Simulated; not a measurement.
# Sr2VAs4, a composed functional: a self-consistent calculation at fixed positions

Program: an electronic-structure code (development build), plane waves with its own PAW datasets. The cell is a known structure type with other elements put in, at an estimated volume. It was generated, and needn't be a real material.

## Input

Lengths are in Å, energies in eV and positions fractional. Keys for the starting density, mixing and convergence are left out.

```yaml
crystal:
  lattice:
    - [0.0, 4.486907, 0.0]
    - [4.486907, 0.0, 0.0]
    - [2.243454, 2.243454, -7.36548]
  atoms:
    - { symbol: Sr, position: [0.35438, 0.35438, 0.29124] }
    - { symbol: Sr, position: [0.64562, 0.64562, 0.70876] }
    - { symbol: V, position: [0.0, 0.0, 0.0] }
    - { symbol: As, position: [0.5, 0.0, 0.0] }
    - { symbol: As, position: [0.0, 0.5, 0.0] }
    - { symbol: As, position: [0.15778, 0.15778, 0.68444] }
    - { symbol: As, position: [0.84222, 0.84222, 0.31556] }
kpoints:
  mp_grid: { grid: [3, 3, 1], shift: [0, 0, 0] }
magnetization:
  spin_polarized: false
scf:
  occupations: { method: cold, width: 0.0245 }
hamiltonian:
  pseudopotentials: { kind: paw }
  xc: { exchange: pbe, correlation: pbe, exx: { coeff: 0.158 } }
basis:
  ecutwfc: 420
```

## Result

The hybrid ran on the mesh above. Its free energy and density were then corrected to a 4×4×3 mesh, by adding the change that a PBE run showed between the two meshes.

- Free energy: -29432.9466 eV per cell, -4204.7067 eV per atom (its zero depends on the PAW datasets)
- Valence electrons: 93
- k-points at the start of the run: 4
- Spin: not polarised

Electrons near each atom are the smooth valence density's integral over a sphere (radii in Å: Sr 1.40, V 1.40, As 1.40). The spheres may overlap, only waves up to 11 Å⁻¹ are summed, and the values aren't ionic charges.

| Atom | Electrons |
|---|---|
| Sr 1 | 8.14 |
| Sr 2 | 8.14 |
| V 3 | 13.31 |
| As 4 | 14.42 |
| As 5 | 14.42 |
| As 6 | 14.17 |
| As 7 | 14.17 |

Long-wave Fourier components of the smooth valence density, as its integral over the cell times exp(-iG·r), in electrons:

| h k l | d, Å | Re | Im |
|---|---|---|---|
| 0 0 1 | 7.365 | 24.1 | 0.00 |
| 0 1 0 | 4.292 | 15.7 | 0.00 |
| 0 1 1 | 4.292 | 15.7 | 0.00 |
| 1 0 0 | 4.292 | 15.7 | 0.00 |
| 1 0 1 | 4.292 | 15.7 | 0.00 |
| 0 0 2 | 3.683 | 6.90 | 0.00 |
| 0 1 2 | 3.312 | -2.75 | 0.00 |
| 0 1 -1 | 3.312 | -2.70 | 0.00 |
| 1 0 2 | 3.312 | -2.75 | 0.00 |
| 1 0 -1 | 3.312 | -2.70 | 0.00 |
| 1 1 1 | 3.173 | 18.5 | 0.00 |
| 1 -1 0 | 3.173 | 18.6 | 0.00 |
| 1 1 0 | 2.914 | -21.7 | 0.00 |
| 1 -1 1 | 2.914 | -21.7 | 0.00 |

This state isn't known to be the ground state.
